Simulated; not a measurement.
# SnGeCa3, a composed functional: a self-consistent calculation at fixed positions

Program: an electronic-structure code (development build), plane waves with its own PAW datasets. The cell is a known structure type with other elements put in, then strained and with its atoms displaced. It was generated, and needn't be a real material.

## Input

Lengths are in Å, energies in eV and positions fractional. Keys for the starting density, mixing and convergence are left out.

```yaml
crystal:
  lattice:
    - [5.143995, -0.03326, 0.051441]
    - [-0.03326, 5.22684, -0.051651]
    - [0.051441, -0.051651, 5.054647]
  atoms:
    - { symbol: Sn, position: [0.533761, 0.53942, 0.510817] }
    - { symbol: Ge, position: [0.004983, 0.905444, 0.03597] }
    - { symbol: Ca, position: [0.977658, 0.42059, 0.532068] }
    - { symbol: Ca, position: [0.476047, 0.04898, 0.47765] }
    - { symbol: Ca, position: [0.452197, 0.471891, 0.988622] }
kpoints:
  mp_grid: { grid: [4, 4, 4], shift: [0.0, 0.5, 0.5] }
magnetization:
  spin_polarized: false
scf:
  occupations: { method: fermi_dirac }
  lower_state_search: "off"
hamiltonian:
  pseudopotentials: { kind: paw }
  xc: { exchange: { rpw86: 0.55, b88: 0.45 }, correlation: pbesol }
basis:
  ecutwfc: 420
```

## Result

- Free energy: -15887.5135 eV per cell, -3177.5027 eV per atom (its zero depends on the PAW datasets)
- Energy extrapolated to zero smearing: -15887.4258 eV per cell
- Valence electrons: 58
- k-points at the start of the run: 32
- Spin: not polarised

Electrons near each atom are the smooth valence density's integral over a sphere (radii in Å: Sn 1.40, Ge 1.40, Ca 1.40). The spheres may overlap, only waves up to 11 Å⁻¹ are summed, and the values aren't ionic charges.

| Atom | Electrons |
|---|---|
| Sn 1 | 12.97 |
| Ge 2 | 12.61 |
| Ca 3 | 8.77 |
| Ca 4 | 8.70 |
| Ca 5 | 8.77 |

Long-wave Fourier components of the smooth valence density, as its integral over the cell times exp(-iG·r), in electrons:

| h k l | d, Å | Re | Im |
|---|---|---|---|
| 0 1 0 | 5.226 | -8.32 | 2.16 |
| 1 0 0 | 5.143 | -6.58 | -0.33 |
| 0 0 1 | 5.053 | -7.17 | -0.91 |
| 1 -1 0 | 3.689 | 13.0 | -5.81 |
| 0 1 -1 | 3.669 | 9.56 | 12.5 |
| 1 1 0 | 3.643 | 11.9 | 1.61 |
| 1 0 1 | 3.641 | 13.4 | -5.50 |
| 0 1 1 | 3.597 | 12.6 | 2.26 |
| 1 0 -1 | 3.569 | 14.0 | -2.80 |
| 1 -1 1 | 3.020 | 13.1 | -5.66 |
| 1 1 1 | 2.955 | 17.3 | 12.4 |
| 1 1 -1 | 2.955 | 13.4 | 14.5 |
| 1 -1 -1 | 2.940 | 17.0 | -3.33 |
| 0 2 0 | 2.613 | 20.9 | 7.98 |

This state isn't known to be the ground state.
